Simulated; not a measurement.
# PdC, B3LYP: a self-consistent calculation at fixed positions

Program: an electronic-structure code (development build), plane waves with its own PAW datasets. The cell is a known structure type with other elements put in, at an estimated volume. It was generated, and needn't be a real material.

## Input

Lengths are in Å, energies in eV and positions fractional. Keys for the starting density, mixing and convergence are left out.

```yaml
crystal:
  lattice:
    - [1.433333, 2.482601, 0.0]
    - [-1.433333, 2.482601, 0.0]
    - [0.0, 0.0, 2.800593]
  atoms:
    - { symbol: Pd, position: [0.0, 0.0, 0.0] }
    - { symbol: C, position: [0.66667, 0.66666, 0.5] }
kpoints:
  mp_grid: { grid: [5, 5, 4], shift: [0, 0, 0] }
magnetization:
  spin_polarized: false
scf:
  occupations: { method: fermi_dirac }
hamiltonian:
  pseudopotentials: { kind: paw }
  xc: b3lyp
basis:
  ecutwfc: 420
```

## Result

The hybrid ran on the mesh above. Its free energy and density were then corrected to a 7×7×6 mesh, by adding the change that a BLYP run showed between the two meshes.

- Free energy: -7233.6709 eV per cell, -3616.8354 eV per atom (its zero depends on the PAW datasets)
- Valence electrons: 22
- k-points at the start of the run: 15
- Spin: not polarised

Electrons near each atom are the smooth valence density's integral over a sphere (radii in Å: Pd 1.40, C 1.06). The spheres may overlap, only waves up to 11 Å⁻¹ are summed, and the values aren't ionic charges.

| Atom | Electrons |
|---|---|
| Pd 1 | 17.91 |
| C 2 | 3.73 |

Long-wave Fourier components of the smooth valence density, as its integral over the cell times exp(-iG·r), in electrons:

| h k l | d, Å | Re | Im |
|---|---|---|---|
| 0 0 1 | 2.801 | 8.88 | 0.00 |
| 0 1 0 | 2.483 | 8.84 | 1.55 |
| 1 0 0 | 2.483 | 8.84 | 1.55 |
| 1 1 0 | 2.483 | 8.84 | -1.55 |
| 0 1 1 | 1.858 | 7.03 | -0.81 |
| 0 1 -1 | 1.858 | 7.03 | -0.81 |
| 1 0 1 | 1.858 | 7.03 | -0.81 |
| 1 0 -1 | 1.858 | 7.03 | -0.81 |
| 1 1 1 | 1.858 | 7.03 | 0.81 |
| 1 1 -1 | 1.858 | 7.03 | 0.81 |
| 1 2 0 | 1.433 | 4.10 | 0.00 |
| 1 -1 0 | 1.433 | 4.10 | 0.00 |
| 2 1 0 | 1.433 | 4.10 | 0.00 |
| 0 0 2 | 1.400 | 3.84 | 0.00 |

This state isn't known to be the ground state.
